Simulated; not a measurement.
# Sb4Au4Eu4, PBE: a self-consistent calculation at fixed positions

Program: an electronic-structure code (development build), plane waves with its own PAW datasets. The cell is strained, with displaced atoms. It was generated, and needn't be a real material.

## Input

Lengths are in Å, energies in eV and positions fractional. Keys for the starting density, mixing and convergence are left out.

```yaml
crystal:
  lattice:
    - [7.127026, 4.027901, -0.129397]
    - [-2.451916, 4.159953, -0.109517]
    - [2.319489, 3.853653, 8.279156]
  atoms:
    - { symbol: Sb, position: [0.045545, 0.361198, 0.256742] }
    - { symbol: Sb, position: [0.521238, 0.880028, 0.244083] }
    - { symbol: Sb, position: [0.45863, 0.10803, 0.756414] }
    - { symbol: Sb, position: [0.95508, 0.620435, 0.733095] }
    - { symbol: Au, position: [0.314777, 0.618059, 0.752192] }
    - { symbol: Au, position: [0.797238, 0.09099, 0.740349] }
    - { symbol: Au, position: [0.220505, 0.882222, 0.241449] }
    - { symbol: Au, position: [0.724439, 0.318524, 0.26133] }
    - { symbol: Eu, position: [0.998648, 0.026921, 0.003068] }
    - { symbol: Eu, position: [0.489146, 0.501981, 0.999531] }
    - { symbol: Eu, position: [0.255953, 0.246695, 0.479285] }
    - { symbol: Eu, position: [0.726007, 0.717593, 0.514568] }
kpoints:
  mp_grid: { grid: [3, 4, 2], shift: [0.0, 0.0, 0.5] }
magnetization:
  spin_polarized: false
scf:
  occupations: { method: fermi_dirac }
  lower_state_search: "off"
hamiltonian:
  pseudopotentials: { kind: paw }
  xc: pbe
basis:
  ecutwfc: 420
```

## Result

- Free energy: -113583.3572 eV per cell, -9465.2798 eV per atom (its zero depends on the PAW datasets)
- Energy extrapolated to zero smearing: -113581.5281 eV per cell
- Valence electrons: 204
- k-points at the start of the run: 12
- Spin: not polarised

Electrons near each atom are the smooth valence density's integral over a sphere (radii in Å: Sb 1.40, Au 1.40, Eu 1.40). The spheres may overlap, only waves up to 11 Å⁻¹ are summed, and the values aren't ionic charges.

| Atom | Electrons |
|---|---|
| Sb 1 | 13.23 |
| Sb 2 | 13.27 |
| Sb 3 | 13.23 |
| Sb 4 | 13.16 |
| Au 5 | 17.88 |
| Au 6 | 17.90 |
| Au 7 | 17.98 |
| Au 8 | 17.87 |
| Eu 9 | 14.66 |
| Eu 10 | 14.69 |
| Eu 11 | 14.69 |
| Eu 12 | 14.69 |

Long-wave Fourier components of the smooth valence density, as its integral over the cell times exp(-iG·r), in electrons:

| h k l | d, Å | Re | Im |
|---|---|---|---|
| 0 0 1 | 8.389 | -1.94 | -0.88 |
| 1 0 0 | 7.450 | -4.72 | -2.06 |
| 1 0 1 | 7.261 | -6.33 | -6.88 |
| 0 1 0 | 4.695 | 5.60 | -4.10 |
| 1 0 -1 | 4.689 | 5.20 | -1.85 |
| 0 1 1 | 4.580 | -5.99 | -4.36 |
| 1 0 2 | 4.548 | 4.91 | -2.81 |
| 0 0 2 | 4.194 | -54.2 | -1.68 |
| 1 -1 0 | 4.191 | -4.06 | 9.45 |
| 1 1 1 | 4.121 | -2.67 | -0.88 |
| 2 0 1 | 4.091 | -0.78 | 8.50 |
| 1 -1 1 | 3.786 | -9.85 | 13.2 |
| 1 1 0 | 3.784 | 11.9 | -5.28 |
| 0 1 -1 | 3.740 | 12.8 | 3.82 |

This state isn't known to be the ground state.
